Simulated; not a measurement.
# Te4Se2I4, revPBE: a self-consistent calculation at fixed positions

Program: an electronic-structure code (development build), plane waves with its own PAW datasets. The cell is a crystal's, with a point defect. It was generated, and needn't be a real material.

## Input

Lengths are in Å, energies in eV and positions fractional. Keys for the starting density, mixing and convergence are left out.

```yaml
crystal:
  lattice:
    - [7.75926, 0.024484, -0.029023]
    - [3.856664, -7.248983, 0.014991]
    - [2.873428, 0.038618, -7.296975]
  atoms:
    - { symbol: Te, position: [0.153134, 0.002754, 0.622836] }
    - { symbol: Te, position: [0.86549, 0.006723, 0.338059] }
    - { symbol: Te, position: [0.095717, 0.741554, 0.010542] }
    - { symbol: Se, position: [0.878034, 0.267456, 0.991134] }
    - { symbol: Se, position: [0.665663, 0.986174, 0.12492] }
    - { symbol: Te, position: [0.361325, 0.981636, 0.834592] }
    - { symbol: I, position: [0.437981, 0.579239, 0.262668] }
    - { symbol: I, position: [0.982203, 0.601197, 0.73084] }
    - { symbol: I, position: [0.582197, 0.404059, 0.743191] }
    - { symbol: I, position: [0.996845, 0.413863, 0.268941] }
kpoints:
  mp_grid: { grid: [3, 3, 3], shift: [0.5, 0.0, 0.0] }
magnetization:
  spin_polarized: false
scf:
  occupations: { method: fermi_dirac }
  lower_state_search: "off"
hamiltonian:
  pseudopotentials: { kind: paw }
  xc: revpbe
basis:
  ecutwfc: 420
```

## Result

- Free energy: -68965.9026 eV per cell, -6896.5903 eV per atom (its zero depends on the PAW datasets)
- Energy extrapolated to zero smearing: -68965.7508 eV per cell
- Valence electrons: 164
- k-points at the start of the run: 14
- Spin: not polarised

Electrons near each atom are the smooth valence density's integral over a sphere (radii in Å: Te 1.40, Se 1.40, I 1.40). The spheres may overlap, only waves up to 11 Å⁻¹ are summed, and the values aren't ionic charges.

| Atom | Electrons |
|---|---|
| Te 1 | 13.97 |
| Te 2 | 13.88 |
| Te 3 | 13.71 |
| Se 4 | 14.48 |
| Se 5 | 14.73 |
| Te 6 | 13.95 |
| I 7 | 14.96 |
| I 8 | 14.96 |
| I 9 | 14.98 |
| I 10 | 14.96 |

Long-wave Fourier components of the smooth valence density, as its integral over the cell times exp(-iG·r), in electrons:

| h k l | d, Å | Re | Im |
|---|---|---|---|
| 0 0 1 | 7.286 | 23.3 | -0.39 |
| 0 1 0 | 7.261 | 3.34 | 1.45 |
| 1 0 0 | 6.465 | 25.5 | 6.71 |
| 1 1 0 | 6.450 | 21.5 | -1.79 |
| 1 0 1 | 5.920 | 18.6 | 4.11 |
| 1 1 1 | 5.878 | 14.6 | 2.30 |
| 0 1 -1 | 5.164 | 2.19 | 0.00 |
| 0 1 1 | 5.122 | 2.42 | 1.72 |
| 1 1 -1 | 4.196 | -18.0 | 7.72 |
| 1 0 -1 | 4.189 | -16.6 | 11.1 |
| 1 -1 0 | 4.024 | -22.7 | -1.69 |
| 1 2 0 | 4.013 | -28.5 | -4.59 |
| 1 -1 1 | 3.891 | 31.0 | -0.48 |
| 1 2 1 | 3.855 | 28.5 | 1.72 |

This state isn't known to be the ground state.
